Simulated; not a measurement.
# Ga2B2O6, a composed functional: a self-consistent calculation at fixed positions

Program: an electronic-structure code (development build), plane waves with its own PAW datasets. The cell matches entry 1520321 of the Crystallography Open Database, at 1.041 times its volume per atom.

## Input

Lengths are in Å, energies in eV and positions fractional. Keys for the starting density, mixing and convergence are left out.

```yaml
crystal:
  lattice:
    - [2.31367352, 1.33579821, 4.78906451]
    - [-2.31367352, 1.33579821, 4.78906451]
    - [0.0, -2.67159642, 4.78906451]
  atoms:
    - { symbol: Ga, position: [0.0, 0.0, 0.0] }
    - { symbol: Ga, position: [0.5, 0.5, 0.5] }
    - { symbol: B, position: [0.25, 0.25, 0.25] }
    - { symbol: B, position: [0.75, 0.75, 0.75] }
    - { symbol: O, position: [0.55201, 0.25, 0.94799] }
    - { symbol: O, position: [0.94799, 0.55201, 0.25] }
    - { symbol: O, position: [0.25, 0.94799, 0.55201] }
    - { symbol: O, position: [0.44799, 0.75, 0.05201] }
    - { symbol: O, position: [0.05201, 0.44799, 0.75] }
    - { symbol: O, position: [0.75, 0.05201, 0.44799] }
kpoints:
  mp_grid: { grid: [5, 5, 5], shift: [0.5, 0.5, 0.5] }
magnetization:
  spin_polarized: false
scf:
  occupations: { method: gaussian, width: 0.2026 }
  lower_state_search: "off"
hamiltonian:
  pseudopotentials: { kind: paw }
  xc: { exchange: r2scan, correlation: pbe }
basis:
  ecutwfc: 500
```

## Result

- Free energy: -11312.5377 eV per cell, -1131.2538 eV per atom (its zero depends on the PAW datasets)
- Energy extrapolated to zero smearing: -11312.5377 eV per cell
- Valence electrons: 68
- k-points at the start of the run: 19
- Spin: not polarised

Electrons near each atom are the smooth valence density's integral over a sphere (radii in Å: Ga 1.40, B 1.15, O 0.95). The spheres may overlap, only waves up to 11 Å⁻¹ are summed, and the values aren't ionic charges.

| Atom | Electrons |
|---|---|
| Ga 1 | 12.50 |
| Ga 2 | 12.50 |
| B 3 | 5.03 |
| B 4 | 5.03 |
| O 5 | 5.96 |
| O 6 | 5.96 |
| O 7 | 5.96 |
| O 8 | 5.96 |
| O 9 | 5.96 |
| O 10 | 5.96 |

Long-wave Fourier components of the smooth valence density, as its integral over the cell times exp(-iG·r), in electrons:

| h k l | d, Å | Re | Im |
|---|---|---|---|
| 0 1 1 | 3.500 | 12.9 | 0.00 |
| 1 0 1 | 3.500 | 12.9 | 0.00 |
| 1 1 0 | 3.500 | 12.9 | 0.00 |
| 1 1 2 | 2.675 | 21.6 | 0.00 |
| 1 2 1 | 2.675 | 21.6 | 0.00 |
| 2 1 1 | 2.675 | 21.6 | 0.00 |
| 2 2 2 | 2.394 | -8.57 | 0.00 |
| 1 -1 0 | 2.314 | 6.22 | 0.00 |
| 0 1 -1 | 2.314 | 6.22 | 0.00 |
| 1 0 -1 | 2.314 | 6.22 | 0.00 |
| 0 1 2 | 2.083 | 16.3 | 0.00 |
| 0 2 1 | 2.083 | -16.3 | 0.00 |
| 1 0 2 | 2.083 | -16.3 | 0.00 |
| 2 0 1 | 2.083 | 16.3 | 0.00 |

This state isn't known to be the ground state.
